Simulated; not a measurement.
# BHoRh3, r2SCAN0: a self-consistent calculation at fixed positions

Program: an electronic-structure code (development build), plane waves with its own PAW datasets. The cell is a known structure type with other elements put in, at an estimated volume. It was generated, and needn't be a real material.

## Input

Lengths are in Å, energies in eV and positions fractional. Keys for the starting density, mixing and convergence are left out.

```yaml
crystal:
  lattice:
    - [4.174546, 0.0, 0.0]
    - [0.0, 4.174546, 0.0]
    - [0.0, 0.0, 4.174546]
  atoms:
    - { symbol: B, position: [0.5, 0.5, 0.5] }
    - { symbol: Ho, position: [0.0, 0.0, 0.0] }
    - { symbol: Rh, position: [0.0, 0.5, 0.5] }
    - { symbol: Rh, position: [0.5, 0.0, 0.5] }
    - { symbol: Rh, position: [0.5, 0.5, 0.0] }
kpoints:
  mp_grid: { grid: [3, 3, 3], shift: [0, 0, 0] }
magnetization:
  spin_polarized: false
scf:
  occupations: { method: cold, width: 0.0985 }
hamiltonian:
  pseudopotentials: { kind: paw }
  xc: r2scan0
basis:
  ecutwfc: 500
```

## Result

The hybrid ran on the mesh above. Its free energy and density were then corrected to a 4×4×4 mesh, by adding the change that an r2SCAN run showed between the two meshes.

- Free energy: -30724.8366 eV per cell, -6144.9673 eV per atom (its zero depends on the PAW datasets)
- Valence electrons: 75
- Spin: not polarised

Electrons near each atom are the smooth valence density's integral over a sphere (radii in Å: B 1.15, Ho 1.40, Rh 1.40). The spheres may overlap, only waves up to 11 Å⁻¹ are summed, and the values aren't ionic charges.

| Atom | Electrons |
|---|---|
| B 1 | 3.42 |
| Ho 2 | 18.83 |
| Rh 3 | 16.55 |
| Rh 4 | 16.55 |
| Rh 5 | 16.55 |

Long-wave Fourier components of the smooth valence density, as its integral over the cell times exp(-iG·r), in electrons:

| h k l | d, Å | Re | Im |
|---|---|---|---|
| 0 0 1 | 4.175 | 0.92 | 0.00 |
| 0 1 0 | 4.175 | 0.91 | 0.00 |
| 1 0 0 | 4.175 | 0.91 | 0.00 |
| 0 1 1 | 2.952 | 3.90 | 0.00 |
| 0 1 -1 | 2.952 | 3.90 | 0.00 |
| 1 0 1 | 2.952 | 3.90 | 0.00 |
| 1 0 -1 | 2.952 | 3.90 | 0.00 |
| 1 1 0 | 2.952 | 3.87 | 0.00 |
| 1 -1 0 | 2.952 | 3.90 | 0.00 |
| 1 1 1 | 2.410 | 36.1 | 0.00 |
| 1 1 -1 | 2.410 | 36.1 | 0.00 |
| 1 -1 1 | 2.410 | 36.1 | 0.00 |
| 1 -1 -1 | 2.410 | 36.1 | 0.00 |
| 0 0 2 | 2.087 | 31.5 | 0.00 |

This state isn't known to be the ground state.
